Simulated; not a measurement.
# Li3Hg4, PBE0: a self-consistent calculation at fixed positions

Program: an electronic-structure code (development build), plane waves with its own PAW datasets. The cell is a crystal's, with a point defect. It was generated, and needn't be a real material.

## Input

Lengths are in Å, energies in eV and positions fractional. Keys for the starting density, mixing and convergence are left out.

```yaml
crystal:
  lattice:
    - [6.55168, 0.105416, 0.074872]
    - [0.105416, 6.652391, 0.02771]
    - [0.037436, 0.013855, 3.39162]
  atoms:
    - { symbol: Li, position: [0.966523, 0.982787, 0.983404] }
    - { symbol: Li, position: [0.483513, 0.005855, 0.9752] }
    - { symbol: Li, position: [0.484006, 0.509887, 0.984347] }
    - { symbol: Hg, position: [0.244169, 0.227878, 0.494605] }
    - { symbol: Hg, position: [0.232385, 0.751829, 0.550166] }
    - { symbol: Hg, position: [0.755013, 0.252851, 0.468864] }
    - { symbol: Hg, position: [0.740519, 0.74265, 0.504437] }
kpoints:
  mp_grid: { grid: [2, 2, 3], shift: [0, 0, 0] }
magnetization:
  spin_polarized: false
scf:
  occupations: { method: fermi_dirac }
hamiltonian:
  pseudopotentials: { kind: paw }
  xc: pbe0
basis:
  ecutwfc: 420
```

## Result

The hybrid ran on the mesh above. Its free energy and density were then corrected to a 3×3×5 mesh, by adding the change that a PBE run showed between the two meshes.

- Free energy: -55871.3234 eV per cell, -7981.6176 eV per atom (its zero depends on the PAW datasets)
- Valence electrons: 89
- k-points at the start of the run: 8
- Spin: not polarised

Electrons near each atom are the smooth valence density's integral over a sphere (radii in Å: Li 1.40, Hg 1.40). The spheres may overlap, only waves up to 11 Å⁻¹ are summed, and the values aren't ionic charges.

| Atom | Electrons |
|---|---|
| Li 1 | 2.74 |
| Li 2 | 2.71 |
| Li 3 | 2.66 |
| Hg 4 | 18.55 |
| Hg 5 | 18.56 |
| Hg 6 | 18.54 |
| Hg 7 | 18.56 |

Long-wave Fourier components of the smooth valence density, as its integral over the cell times exp(-iG·r), in electrons:

| h k l | d, Å | Re | Im |
|---|---|---|---|
| 0 1 0 | 6.650 | 4.11 | 0.51 |
| 1 0 0 | 6.548 | -0.47 | 0.11 |
| 1 1 0 | 4.742 | 2.42 | -3.11 |
| 1 -1 0 | 4.593 | 2.28 | -2.90 |
| 0 0 1 | 3.391 | -48.1 | 2.24 |
| 0 2 0 | 3.325 | -47.7 | -4.15 |
| 2 0 0 | 3.274 | -47.5 | -3.07 |
| 1 0 1 | 3.039 | 2.40 | -0.41 |
| 0 1 1 | 3.030 | -6.51 | 0.83 |
| 0 1 -1 | 3.011 | 7.82 | 0.20 |
| 1 2 0 | 3.003 | -5.86 | 0.29 |
| 1 0 -1 | 2.984 | -8.66 | -0.47 |
| 2 1 0 | 2.975 | 4.52 | 1.13 |
| 1 -2 0 | 2.927 | -0.70 | -1.19 |

This state isn't known to be the ground state.
